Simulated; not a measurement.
# Pb2F2Cl2, HSE06: a self-consistent calculation at fixed positions

Program: an electronic-structure code (development build), plane waves with its own PAW datasets. The cell matches entry 9009176 of the Crystallography Open Database, at 1.033 times its volume per atom.

## Input

Lengths are in Å, energies in eV and positions fractional. Keys for the starting density, mixing and convergence are left out.

```yaml
crystal:
  lattice:
    - [4.151065, 0.0, 0.0]
    - [0.0, 4.151065, 0.0]
    - [0.0, 0.0, 7.309352]
  atoms:
    - { symbol: Pb, position: [0.0, 0.5, 0.2] }
    - { symbol: Pb, position: [0.5, 0.0, 0.8] }
    - { symbol: F, position: [0.0, 0.0, 0.0] }
    - { symbol: F, position: [0.5, 0.5, 0.0] }
    - { symbol: Cl, position: [0.0, 0.5, 0.65] }
    - { symbol: Cl, position: [0.5, 0.0, 0.35] }
kpoints:
  mp_grid: { grid: [3, 3, 2], shift: [0, 0, 0] }
magnetization:
  spin_polarized: false
scf:
  occupations: { method: gaussian, width: 0.1615 }
hamiltonian:
  pseudopotentials: { kind: paw }
  xc: hse06
basis:
  ecutwfc: 420
```

## Result

The hybrid ran on the mesh above. Its free energy and density were then corrected to a 4×4×3 mesh, by adding the change that a PBE run showed between the two meshes.

- Free energy: -27601.7763 eV per cell, -4600.2960 eV per atom (its zero depends on the PAW datasets)
- Valence electrons: 56
- k-points at the start of the run: 6
- Spin: not polarised

Electrons near each atom are the smooth valence density's integral over a sphere (radii in Å: Pb 1.40, F 0.96, Cl 1.28). The spheres may overlap, only waves up to 11 Å⁻¹ are summed, and the values aren't ionic charges.

| Atom | Electrons |
|---|---|
| Pb 1 | 11.68 |
| Pb 2 | 11.68 |
| F 3 | 6.72 |
| F 4 | 6.72 |
| Cl 5 | 6.21 |
| Cl 6 | 6.21 |

Long-wave Fourier components of the smooth valence density, as its integral over the cell times exp(-iG·r), in electrons:

| h k l | d, Å | Re | Im |
|---|---|---|---|
| 0 0 1 | 7.309 | 13.6 | 0.00 |
| 0 0 2 | 3.655 | -5.01 | 0.00 |
| 0 1 1 | 3.610 | 0.00 | 9.41 |
| 0 1 -1 | 3.610 | 0.00 | -9.41 |
| 1 0 1 | 3.610 | 0.00 | -9.41 |
| 1 0 -1 | 3.610 | 0.00 | 9.41 |
| 1 1 0 | 2.935 | -10.5 | 0.00 |
| 1 -1 0 | 2.935 | -10.5 | 0.00 |
| 0 1 2 | 2.743 | 0.00 | 13.8 |
| 0 1 -2 | 2.743 | 0.00 | -13.8 |
| 1 0 2 | 2.743 | 0.00 | -13.8 |
| 1 0 -2 | 2.743 | 0.00 | 13.8 |
| 1 1 1 | 2.724 | 9.87 | 0.00 |
| 1 1 -1 | 2.724 | 9.87 | 0.00 |

This state isn't known to be the ground state.
